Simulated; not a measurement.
# Se2ErRb, PBE +U: a self-consistent calculation at fixed positions

Program: an electronic-structure code (development build), plane waves with its own PAW datasets. The cell is a known structure type with other elements put in, then strained and with its atoms displaced. It was generated, and needn't be a real material.

## Input

Lengths are in Å, energies in eV and positions fractional. Keys for the starting density, mixing and convergence are left out.

```yaml
crystal:
  lattice:
    - [2.056073, 3.692933, -0.027223]
    - [-2.164214, 3.755369, 0.061675]
    - [-2.295562, 1.310053, 7.829216]
  atoms:
    - { symbol: Se, position: [0.225344, 0.540792, 0.69023], spin: 0.0 }
    - { symbol: Se, position: [0.748284, 0.483609, 0.298397], spin: 0.0 }
    - { symbol: Er, position: [0.48806, 0.033131, 0.491443], spin: 3.0 }
    - { symbol: Rb, position: [0.031596, 0.99476, 0.014468], spin: 0.0 }
kpoints:
  mp_grid: { grid: [5, 5, 3], shift: [0.0, 0.0, 0.5] }
magnetization:
  spin_polarized: true
scf:
  occupations: { method: fermi_dirac }
hamiltonian:
  pseudopotentials: { kind: paw }
  xc: pbe
  hubbard:
    projectors: all-electron-ortho-atomic
    sites: [{ species: Er, l: f, u_eff: 7.21 }]
basis:
  ecutwfc: 420
```

## Result

- Free energy: -26298.6776 eV per cell, -6574.6694 eV per atom (its zero depends on the PAW datasets)
- Energy extrapolated to zero smearing: -26298.6776 eV per cell
- Valence electrons: 63
- k-points at the start of the run: 38
- Spin: collinear
- Total spin moment of the cell: about 3.0 μB

Electrons near each atom are the smooth valence density's integral over a sphere (radii in Å: Se 1.40, Er 1.40, Rb 1.40). The spheres may overlap, only waves up to 11 Å⁻¹ are summed, and the values aren't ionic charges. The spin moments are the program's own, from other spheres that don't overlap.

| Atom | Electrons | Spin moment, μB |
|---|---|---|
| Se 1 | 15.09 | -0.01 |
| Se 2 | 15.15 | -0.01 |
| Er 3 | 19.68 | 3.00 |
| Rb 4 | 7.48 | 0.00 |

Eigenvalues of the Hubbard occupation matrices (spin up; spin down):

- Er 3 4f: 1.00 1.00 1.00 1.00 1.00 1.00 1.00; 0.00 0.01 0.02 1.00 1.00 1.00 1.00

Long-wave Fourier components of the smooth valence density, as its integral over the cell times exp(-iG·r), in electrons:

| h k l | d, Å | Re | Im |
|---|---|---|---|
| 0 0 1 | 7.774 | -22.5 | -2.13 |
| 0 0 2 | 3.887 | 2.09 | -0.63 |
| 0 1 1 | 3.693 | -6.70 | 2.02 |
| 1 1 0 | 3.671 | -8.09 | 1.28 |
| 1 0 0 | 3.564 | -9.00 | -2.02 |
| 1 1 1 | 3.555 | -2.96 | -3.54 |
| 0 1 0 | 3.498 | -3.28 | -1.27 |
| 1 0 -1 | 3.493 | -2.55 | -1.29 |
| 0 1 2 | 3.194 | 39.3 | -2.26 |
| 1 1 -1 | 3.126 | 39.1 | -3.66 |
| 1 0 1 | 3.034 | 38.4 | 3.05 |
| 1 1 2 | 2.922 | 1.32 | -0.08 |
| 1 0 -2 | 2.908 | 2.19 | 0.52 |
| 0 1 -1 | 2.849 | 0.91 | 2.89 |

This state isn't known to be the ground state. An open f shell has many self-consistent states, and a run often ends in a higher one.
